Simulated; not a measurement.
# Cl5FCu4Cs2, r2SCAN: a self-consistent calculation at fixed positions

Program: an electronic-structure code (development build), plane waves with its own PAW datasets. The cell is a crystal's, with a point defect. It was generated, and needn't be a real material.

## Input

Lengths are in Å, energies in eV and positions fractional. Keys for the starting density, mixing and convergence are left out.

```yaml
crystal:
  lattice:
    - [4.715392, 5.862586, -0.029228]
    - [4.709465, -5.857851, 0.043163]
    - [-0.008238, 0.034184, -5.564835]
  atoms:
    - { symbol: Cl, position: [0.614633, 0.813392, 0.733603] }
    - { symbol: Cl, position: [0.388078, 0.18788, 0.229754] }
    - { symbol: F, position: [0.828508, 0.621492, 0.255116] }
    - { symbol: Cl, position: [0.186387, 0.369008, 0.742804] }
    - { symbol: Cu, position: [0.839214, 0.843757, 0.009091] }
    - { symbol: Cu, position: [0.169369, 0.144398, 0.491151] }
    - { symbol: Cu, position: [0.166399, 0.167676, 0.984698] }
    - { symbol: Cu, position: [0.839089, 0.838648, 0.482793] }
    - { symbol: Cs, position: [0.685831, 0.324249, 0.747283] }
    - { symbol: Cs, position: [0.311665, 0.692576, 0.243652] }
    - { symbol: Cl, position: [0.098228, 0.869446, 0.746966] }
    - { symbol: Cl, position: [0.873878, 0.123647, 0.246919] }
kpoints:
  mp_grid: { grid: [3, 3, 3], shift: [0.5, 0.0, 0.5] }
magnetization:
  spin_polarized: false
scf:
  occupations: { method: fermi_dirac, width: 0.0259 }
  lower_state_search: "off"
hamiltonian:
  pseudopotentials: { kind: paw }
  xc: r2scan
total_charge: -1
basis:
  ecutwfc: 500
```

## Result

- Free energy: -44127.5572 eV per cell, -3677.2964 eV per atom (its zero depends on the PAW datasets)
- Energy extrapolated to zero smearing: -44127.5555 eV per cell
- Valence electrons: 137
- k-points at the start of the run: 14
- Spin: not polarised

Electrons near each atom are the smooth valence density's integral over a sphere (radii in Å: Cl 1.28, F 0.96, Cu 1.40, Cs 1.40). The spheres may overlap, only waves up to 11 Å⁻¹ are summed, and the values aren't ionic charges.

| Atom | Electrons |
|---|---|
| Cl 1 | 6.36 |
| Cl 2 | 6.42 |
| F 3 | 6.70 |
| Cl 4 | 6.51 |
| Cu 5 | 18.55 |
| Cu 6 | 18.78 |
| Cu 7 | 19.01 |
| Cu 8 | 18.71 |
| Cs 9 | 6.69 |
| Cs 10 | 6.67 |
| Cl 11 | 6.32 |
| Cl 12 | 6.29 |

Long-wave Fourier components of the smooth valence density, as its integral over the cell times exp(-iG·r), in electrons:

| h k l | d, Å | Re | Im |
|---|---|---|---|
| 1 0 0 | 7.348 | 37.1 | 0.36 |
| 0 1 0 | 7.341 | 38.2 | 1.07 |
| 1 -1 0 | 5.860 | 69.7 | -3.73 |
| 0 0 1 | 5.564 | -0.18 | -3.09 |
| 1 1 0 | 4.712 | -28.6 | 1.06 |
| 0 1 -1 | 4.456 | -5.02 | -1.70 |
| 1 0 1 | 4.448 | 3.68 | -2.26 |
| 1 0 -1 | 4.425 | -3.81 | 1.00 |
| 0 1 1 | 4.413 | 2.50 | -3.21 |
| 1 -1 1 | 4.060 | -3.37 | 1.90 |
| 1 -1 -1 | 4.011 | 3.40 | 3.07 |
| 2 0 0 | 3.674 | -39.5 | 3.33 |
| 0 2 0 | 3.670 | -37.0 | -1.04 |
| 2 -1 0 | 3.610 | 34.7 | -3.11 |

This state isn't known to be the ground state.
